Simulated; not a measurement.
# Os2Sb4, a composed functional: a self-consistent calculation at fixed positions

Program: an electronic-structure code (development build), plane waves with its own PAW datasets. The cell is strained, with displaced atoms. It was generated, and needn't be a real material.

## Input

Lengths are in Å, energies in eV and positions fractional. Keys for the starting density, mixing and convergence are left out.

```yaml
crystal:
  lattice:
    - [6.067003, 0.055326, 0.011387]
    - [0.062275, 6.675685, -0.01246]
    - [0.006154, -0.005983, 3.226569]
  atoms:
    - { symbol: Os, position: [0.990469, 0.033633, 0.013986] }
    - { symbol: Os, position: [0.453113, 0.489141, 0.447652] }
    - { symbol: Sb, position: [0.166198, 0.369624, 0.007775] }
    - { symbol: Sb, position: [0.785806, 0.657046, 0.953566] }
    - { symbol: Sb, position: [0.666073, 0.134026, 0.457595] }
    - { symbol: Sb, position: [0.297625, 0.847595, 0.464332] }
kpoints:
  mp_grid: { grid: [3, 3, 6], shift: [0.0, 0.5, 0.0] }
magnetization:
  spin_polarized: false
scf:
  occupations: { method: fermi_dirac }
  lower_state_search: "off"
hamiltonian:
  pseudopotentials: { kind: paw }
  xc: { exchange: b88, correlation: lda }
basis:
  ecutwfc: 420
```

## Result

- Free energy: -49274.0431 eV per cell, -8212.3405 eV per atom (its zero depends on the PAW datasets)
- Energy extrapolated to zero smearing: -49274.0261 eV per cell
- Valence electrons: 92
- k-points at the start of the run: 28
- Spin: not polarised

Electrons near each atom are the smooth valence density's integral over a sphere (radii in Å: Os 1.40, Sb 1.40). The spheres may overlap, only waves up to 11 Å⁻¹ are summed, and the values aren't ionic charges.

| Atom | Electrons |
|---|---|
| Os 1 | 15.04 |
| Os 2 | 15.13 |
| Sb 3 | 13.53 |
| Sb 4 | 13.17 |
| Sb 5 | 13.34 |
| Sb 6 | 13.30 |

Long-wave Fourier components of the smooth valence density, as its integral over the cell times exp(-iG·r), in electrons:

| h k l | d, Å | Re | Im |
|---|---|---|---|
| 0 1 0 | 6.675 | -0.19 | -1.67 |
| 1 0 0 | 6.066 | -0.35 | -2.97 |
| 1 1 0 | 4.531 | 12.4 | 2.90 |
| 1 -1 0 | 4.449 | 12.9 | 7.49 |
| 0 2 0 | 3.337 | 10.4 | -2.55 |
| 0 0 1 | 3.227 | 0.65 | -6.44 |
| 2 0 0 | 3.033 | -7.50 | -0.32 |
| 1 2 0 | 2.947 | 31.2 | -3.31 |
| 0 1 -1 | 2.909 | -1.03 | 0.26 |
| 1 -2 0 | 2.902 | -30.9 | -2.61 |
| 0 1 1 | 2.901 | -6.80 | -2.98 |
| 1 0 1 | 2.853 | 26.0 | 8.39 |
| 1 0 -1 | 2.844 | 32.7 | 0.43 |
| 2 1 0 | 2.781 | -15.6 | -10.9 |

This state isn't known to be the ground state.
